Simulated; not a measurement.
# Se7SSm6, PBE: a self-consistent calculation at fixed positions

Program: an electronic-structure code (development build), plane waves with its own PAW datasets. The cell is a crystal's, with a point defect. It was generated, and needn't be a real material.

## Input

Lengths are in Å, energies in eV and positions fractional. Keys for the starting density, mixing and convergence are left out.

```yaml
crystal:
  lattice:
    - [-4.431658, 4.390335, 4.480929]
    - [4.383801, -4.349673, 4.392409]
    - [4.458177, 4.376191, -4.440266]
  atoms:
    - { symbol: Se, position: [0.167746, 0.166865, 0.176908] }
    - { symbol: Se, position: [0.832733, 0.505106, 0.999069] }
    - { symbol: Se, position: [0.523497, 0.010159, 0.385266] }
    - { symbol: S, position: [0.025853, 0.843935, 0.533052] }
    - { symbol: Se, position: [0.304026, 0.462425, 0.965823] }
    - { symbol: Se, position: [0.597502, 0.673989, 0.627318] }
    - { symbol: Se, position: [0.950506, 0.345717, 0.472481] }
    - { symbol: Se, position: [0.477606, 0.012135, 0.791281] }
    - { symbol: Sm, position: [0.248858, 0.595608, 0.313728] }
    - { symbol: Sm, position: [0.429034, 0.260715, 0.639157] }
    - { symbol: Sm, position: [0.697941, 0.877984, 0.109656] }
    - { symbol: Sm, position: [0.104717, 0.699513, 0.819311] }
    - { symbol: Sm, position: [0.598644, 0.349857, 0.226603] }
    - { symbol: Sm, position: [0.845244, 0.073006, 0.69375] }
kpoints:
  mp_grid: { grid: [3, 3, 3], shift: [0.5, 0.5, 0.0] }
magnetization:
  spin_polarized: false
scf:
  occupations: { method: fermi_dirac }
  lower_state_search: "off"
hamiltonian:
  pseudopotentials: { kind: paw }
  xc: pbe
basis:
  ecutwfc: 420
```

## Result

- Free energy: -88648.9268 eV per cell, -6332.0662 eV per atom (its zero depends on the PAW datasets)
- Energy extrapolated to zero smearing: -88646.5858 eV per cell
- Valence electrons: 214
- k-points at the start of the run: 14
- Spin: not polarised

Electrons near each atom are the smooth valence density's integral over a sphere (radii in Å: Se 1.40, S 1.32, Sm 1.40). The spheres may overlap, only waves up to 11 Å⁻¹ are summed, and the values aren't ionic charges.

| Atom | Electrons |
|---|---|
| Se 1 | 15.07 |
| Se 2 | 15.12 |
| Se 3 | 15.33 |
| S 4 | 5.30 |
| Se 5 | 15.17 |
| Se 6 | 15.22 |
| Se 7 | 15.23 |
| Se 8 | 15.19 |
| Sm 9 | 13.80 |
| Sm 10 | 13.83 |
| Sm 11 | 13.64 |
| Sm 12 | 13.74 |
| Sm 13 | 13.71 |
| Sm 14 | 13.83 |

Long-wave Fourier components of the smooth valence density, as its integral over the cell times exp(-iG·r), in electrons:

| h k l | d, Å | Re | Im |
|---|---|---|---|
| 1 0 -1 | 6.297 | 12.6 | -4.52 |
| 1 0 0 | 6.265 | -21.3 | 2.55 |
| 0 0 1 | 6.244 | -1.96 | 4.46 |
| 0 1 0 | 6.229 | -6.87 | -13.1 |
| 0 1 -1 | 6.207 | -1.18 | -1.42 |
| 1 -1 0 | 6.206 | -14.0 | 12.2 |
| 1 1 -1 | 4.436 | 3.36 | 8.08 |
| 1 -1 -1 | 4.421 | 6.12 | -5.01 |
| 1 -1 1 | 4.383 | 17.6 | -12.1 |
| 2 0 -1 | 3.634 | -16.8 | -23.9 |
| 1 0 -2 | 3.621 | -3.89 | 7.63 |
| 1 1 -2 | 3.618 | 1.01 | -17.7 |
| 2 -1 -1 | 3.618 | 33.1 | 7.50 |
| 1 1 0 | 3.615 | -23.3 | 12.3 |

This state isn't known to be the ground state.
